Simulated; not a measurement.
# Cs2Cl2, a composed functional: a self-consistent calculation at fixed positions

Program: an electronic-structure code (development build), plane waves with its own PAW datasets. The cell is a slab in vacuum. It was generated, and needn't be a real material.

## Input

Lengths are in Å, energies in eV and positions fractional. Keys for the starting density, mixing and convergence are left out.

```yaml
crystal:
  lattice:
    - [4.10855, 0.0, 0.0]
    - [0.012141, 4.13282, 0.0]
    - [0.0, 0.0, 18.310639]
  atoms:
    - { symbol: Cs, position: [0.976145, 0.105616, 0.159938] }
    - { symbol: Cs, position: [0.063748, 0.088171, 0.385997] }
    - { symbol: Cl, position: [0.513753, 0.519083, 0.049068] }
    - { symbol: Cl, position: [0.499449, 0.550408, 0.252095] }
kpoints:
  mp_grid: { grid: [5, 4, 1], shift: [0.0, 0.5, 0.0] }
magnetization:
  spin_polarized: false
scf:
  occupations: { method: cold, width: 0.0771 }
  lower_state_search: "off"
hamiltonian:
  pseudopotentials: { kind: paw }
  xc: { exchange: { rpbe: 0.15, b88: 0.85 }, correlation: pbe }
basis:
  ecutwfc: 420
```

## Result

- Free energy: -13555.3054 eV per cell, -3388.8264 eV per atom (its zero depends on the PAW datasets)
- Energy extrapolated to zero smearing: -13555.3036 eV per cell
- Valence electrons: 32
- k-points at the start of the run: 10
- Spin: not polarised

Electrons near each atom are the smooth valence density's integral over a sphere (radii in Å: Cs 1.40, Cl 1.28). The spheres may overlap, only waves up to 11 Å⁻¹ are summed, and the values aren't ionic charges.

| Atom | Electrons |
|---|---|
| Cs 1 | 6.72 |
| Cs 2 | 6.68 |
| Cl 3 | 6.10 |
| Cl 4 | 6.20 |

Long-wave Fourier components of the smooth valence density, as its integral over the cell times exp(-iG·r), in electrons:

| h k l | d, Å | Re | Im |
|---|---|---|---|
| 0 0 1 | 18.311 | 4.86 | -22.0 |
| 0 0 2 | 9.155 | -3.50 | -3.02 |
| 0 0 3 | 6.104 | 1.02 | -4.98 |
| 0 0 4 | 4.578 | -1.43 | 0.27 |
| 0 1 0 | 4.133 | -1.82 | -3.36 |
| 1 0 0 | 4.109 | -0.81 | -0.73 |
| 0 1 1 | 4.031 | -7.91 | 1.24 |
| 0 1 -1 | 4.031 | -3.18 | 0.42 |
| 1 0 1 | 4.009 | -5.77 | 1.81 |
| 1 0 -1 | 4.009 | -4.80 | 2.47 |
| 0 1 2 | 3.767 | -0.16 | 2.88 |
| 0 1 -2 | 3.767 | -0.35 | -3.20 |
| 1 0 2 | 3.748 | 2.09 | 2.38 |
| 1 0 -2 | 3.748 | -2.85 | -2.72 |

This state isn't known to be the ground state.
